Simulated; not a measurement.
# AsN3C3OH10, PBEsol: a self-consistent calculation at fixed positions

Program: an electronic-structure code (development build), plane waves with its own PAW datasets. The system is an isolated atom, molecule or cluster in a periodic box.

## Input

Lengths are in Å, energies in eV and positions fractional. Keys for the starting density, mixing and convergence are left out.

```yaml
crystal:
  lattice:
    - [15.739535, 0.0, 0.0]
    - [0.0, 14.816116, 0.0]
    - [0.0, 0.0, 16.096806]
  atoms:
    - { symbol: As, position: [0.560261252, 0.552628659, 0.634834907] }
    - { symbol: "N", position: [0.604265838, 0.528208464, 0.530669391] }
    - { symbol: "N", position: [0.472944027, 0.470715702, 0.61856414] }
    - { symbol: C, position: [0.393881616, 0.519562534, 0.609575397] }
    - { symbol: C, position: [0.49011874, 0.423632078, 0.536196346] }
    - { symbol: "N", position: [0.544507933, 0.472150118, 0.485099744] }
    - { symbol: O, position: [0.49354691, 0.535784416, 0.449445513] }
    - { symbol: C, position: [0.470123359, 0.502135471, 0.367316201] }
    - { symbol: H, position: [0.512525796, 0.63539537, 0.617018109] }
    - { symbol: H, position: [0.656786276, 0.484125805, 0.542796779] }
    - { symbol: H, position: [0.343213724, 0.474536352, 0.592530826] }
    - { symbol: H, position: [0.402139457, 0.568724482, 0.561950925] }
    - { symbol: H, position: [0.373169769, 0.551239084, 0.664403948] }
    - { symbol: H, position: [0.439050274, 0.403731258, 0.509956582] }
    - { symbol: H, position: [0.52942267, 0.36460463, 0.556274033] }
    - { symbol: H, position: [0.445646981, 0.440418623, 0.374249266] }
    - { symbol: H, position: [0.534647207, 0.489575244, 0.335695032] }
    - { symbol: H, position: [0.432590602, 0.548876247, 0.335596052] }
kpoints:
  mp_grid: { grid: [1, 1, 1], shift: [0.0, 0.0, 0.0] }
magnetization:
  spin_polarized: false
scf:
  occupations: { method: fermi_dirac, width: 0.0257 }
  lower_state_search: "off"
hamiltonian:
  pseudopotentials: { kind: paw }
  xc: pbesol
basis:
  ecutwfc: 420
```

## Result

- Free energy: -7401.8196 eV per cell, -411.2122 eV per atom (its zero depends on the PAW datasets)
- Energy extrapolated to zero smearing: -7401.8196 eV per cell
- Valence electrons: 58
- k-points at the start of the run: 1
- Spin: not polarised

Electrons near each atom are the smooth valence density's integral over a sphere (radii in Å: As 1.40, N 1.02, C 1.06, O 0.95, H 0.66). The spheres may overlap, only waves up to 11 Å⁻¹ are summed, and the values aren't ionic charges.

| Atom | Electrons |
|---|---|
| As 1 | 14.87 |
| N 2 | 5.29 |
| N 3 | 5.33 |
| C 4 | 4.84 |
| C 5 | 5.02 |
| N 6 | 5.74 |
| O 7 | 5.98 |
| C 8 | 4.76 |
| H 9 | 0.74 |
| H 10 | 0.87 |
| H 11 | 0.90 |
| H 12 | 0.91 |
| H 13 | 0.93 |
| H 14 | 1.06 |
| H 15 | 0.85 |
| H 16 | 1.01 |
| H 17 | 0.81 |
| H 18 | 0.93 |

Long-wave Fourier components of the smooth valence density, as its integral over the cell times exp(-iG·r), in electrons:

| h k l | d, Å | Re | Im |
|---|---|---|---|
| 0 0 1 | 16.097 | -45.7 | 14.2 |
| 1 0 0 | 15.739 | -52.2 | 3.52 |
| 0 1 0 | 14.816 | -54.1 | 3.79 |
| 1 0 1 | 11.254 | 38.8 | -15.2 |
| 1 0 -1 | 11.254 | 43.5 | 8.78 |
| 0 1 1 | 10.901 | 39.5 | -14.9 |
| 0 1 -1 | 10.901 | 45.7 | 10.9 |
| 1 1 0 | 10.788 | 46.9 | -6.39 |
| 1 -1 0 | 10.788 | 50.3 | -0.13 |
| 1 1 1 | 8.962 | -32.3 | 14.1 |
| 1 1 -1 | 8.962 | -41.8 | -5.03 |
| 1 -1 1 | 8.962 | -40.1 | 13.5 |
| 1 -1 -1 | 8.962 | -38.9 | -10.5 |
| 0 0 2 | 8.048 | 18.1 | -19.5 |

This state isn't known to be the ground state.
